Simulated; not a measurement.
# ErSrHf2O6, r2SCAN: a self-consistent calculation at fixed positions

Program: an electronic-structure code (development build), plane waves with its own PAW datasets. The cell is a crystal's, with a point defect. It was generated, and needn't be a real material.

## Input

Lengths are in Å, energies in eV and positions fractional. Keys for the starting density, mixing and convergence are left out.

```yaml
crystal:
  lattice:
    - [4.075429, 0.102278, -4.121962]
    - [0.059158, 4.063268, -0.043119]
    - [4.13778, 0.016039, 4.184314]
  atoms:
    - { symbol: Er, position: [0.995362, 0.988012, 0.000329] }
    - { symbol: Sr, position: [0.508557, 0.981624, 0.497209] }
    - { symbol: Hf, position: [0.012081, 0.510662, 0.504155] }
    - { symbol: Hf, position: [0.499401, 0.512561, 0.009421] }
    - { symbol: O, position: [0.260434, 0.490503, 0.246406] }
    - { symbol: O, position: [0.73632, 0.481123, 0.749962] }
    - { symbol: O, position: [0.247137, 0.516417, 0.749584] }
    - { symbol: O, position: [0.76121, 0.493323, 0.245448] }
    - { symbol: O, position: [0.008334, 0.986901, 0.50755] }
    - { symbol: O, position: [0.499148, 0.993274, 0.002978] }
kpoints:
  mp_grid: { grid: [3, 5, 3], shift: [0.0, 0.5, 0.5] }
magnetization:
  spin_polarized: false
scf:
  occupations: { method: fermi_dirac }
  lower_state_search: standard
hamiltonian:
  pseudopotentials: { kind: paw }
  xc: r2scan
basis:
  ecutwfc: 500
```

## Result

- Free energy: -50548.6565 eV per cell, -5054.8657 eV per atom (its zero depends on the PAW datasets)
- Energy extrapolated to zero smearing: -50548.4634 eV per cell
- Valence electrons: 120
- k-points at the start of the run: 23
- Spin: not polarised

Electrons near each atom are the smooth valence density's integral over a sphere (radii in Å: Er 1.40, Sr 1.40, Hf 1.40, O 0.95). The spheres may overlap, only waves up to 11 Å⁻¹ are summed, and the values aren't ionic charges.

| Atom | Electrons |
|---|---|
| Er 1 | 19.89 |
| Sr 2 | 7.96 |
| Hf 3 | 24.61 |
| Hf 4 | 24.71 |
| O 5 | 5.80 |
| O 6 | 5.75 |
| O 7 | 5.81 |
| O 8 | 5.78 |
| O 9 | 5.82 |
| O 10 | 5.82 |

Long-wave Fourier components of the smooth valence density, as its integral over the cell times exp(-iG·r), in electrons:

| h k l | d, Å | Re | Im |
|---|---|---|---|
| 0 0 1 | 5.884 | 11.7 | -0.74 |
| 1 0 0 | 5.793 | 11.0 | -1.16 |
| 1 0 -1 | 4.152 | -28.1 | 0.15 |
| 1 0 1 | 4.105 | -27.8 | 3.70 |
| 0 1 0 | 4.061 | -27.8 | 5.02 |
| 1 1 0 | 3.382 | 11.8 | 2.55 |
| 0 1 1 | 3.352 | 9.86 | 1.25 |
| 0 1 -1 | 3.333 | 10.6 | -0.07 |
| 1 -1 0 | 3.271 | 9.60 | 1.29 |
| 0 0 2 | 2.942 | 44.1 | -3.93 |
| 1 1 -1 | 2.935 | 44.0 | -2.64 |
| 1 1 1 | 2.930 | 43.5 | -2.03 |
| 2 0 0 | 2.897 | 43.7 | -2.22 |
| 1 -1 -1 | 2.873 | 43.3 | 2.42 |

This state isn't known to be the ground state.
